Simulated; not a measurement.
# Sr3Mg2As4, PBE: a self-consistent calculation at fixed positions

Program: an electronic-structure code (development build), plane waves with its own PAW datasets. The cell is a known structure type with other elements put in, then strained and with its atoms displaced. It was generated, and needn't be a real material.

## Input

Lengths are in Å, energies in eV and positions fractional. Keys for the starting density, mixing and convergence are left out.

```yaml
crystal:
  lattice:
    - [-0.012866, 4.23911, -0.064506]
    - [8.229891, -2.143753, 0.067796]
    - [2.733483, 0.087167, -6.487539]
  atoms:
    - { symbol: Sr, position: [0.130423, 0.293734, 0.396978] }
    - { symbol: Sr, position: [0.846763, 0.719182, 0.575662] }
    - { symbol: Sr, position: [0.968255, 0.975889, 0.012679] }
    - { symbol: Mg, position: [0.333199, 0.649022, 0.987223] }
    - { symbol: Mg, position: [0.697588, 0.320478, 0.055018] }
    - { symbol: As, position: [0.23515, 0.419472, 0.827624] }
    - { symbol: As, position: [0.806367, 0.59209, 0.174382] }
    - { symbol: As, position: [0.530207, 0.945117, 0.675256] }
    - { symbol: As, position: [0.517333, 0.009503, 0.31744] }
kpoints:
  mp_grid: { grid: [5, 3, 3], shift: [0.5, 0.5, 0.5] }
magnetization:
  spin_polarized: false
scf:
  occupations: { method: fermi_dirac }
  lower_state_search: "off"
hamiltonian:
  pseudopotentials: { kind: paw }
  xc: pbe
basis:
  ecutwfc: 420
```

## Result

- Free energy: -33912.0277 eV per cell, -3768.0031 eV per atom (its zero depends on the PAW datasets)
- Energy extrapolated to zero smearing: -33912.0157 eV per cell
- Valence electrons: 110
- k-points at the start of the run: 23
- Spin: not polarised

Electrons near each atom are the smooth valence density's integral over a sphere (radii in Å: Sr 1.40, Mg 1.40, As 1.40). The spheres may overlap, only waves up to 11 Å⁻¹ are summed, and the values aren't ionic charges.

| Atom | Electrons |
|---|---|
| Sr 1 | 8.05 |
| Sr 2 | 8.09 |
| Sr 3 | 8.10 |
| Mg 4 | 9.34 |
| Mg 5 | 9.21 |
| As 6 | 14.20 |
| As 7 | 14.32 |
| As 8 | 14.24 |
| As 9 | 14.26 |

Long-wave Fourier components of the smooth valence density, as its integral over the cell times exp(-iG·r), in electrons:

| h k l | d, Å | Re | Im |
|---|---|---|---|
| 0 1 0 | 7.591 | -1.90 | 5.34 |
| 0 0 1 | 6.497 | 12.8 | -4.44 |
| 0 1 1 | 6.268 | -24.0 | -2.04 |
| 0 1 -1 | 4.202 | -16.5 | -0.98 |
| 1 -1 0 | 4.100 | -9.74 | 8.86 |
| 1 0 0 | 4.064 | -10.9 | 5.35 |
| 0 2 1 | 4.019 | -16.7 | -3.18 |
| 0 2 0 | 3.796 | 19.1 | 6.36 |
| 1 0 1 | 3.669 | 22.7 | -4.52 |
| 1 -1 -1 | 3.591 | 25.1 | -5.59 |
| 0 1 2 | 3.515 | 11.7 | 0.24 |
| 1 -1 1 | 3.356 | -16.9 | 3.47 |
| 1 -2 0 | 3.277 | -23.6 | 2.89 |
| 1 0 -1 | 3.258 | -11.4 | 1.38 |

This state isn't known to be the ground state.
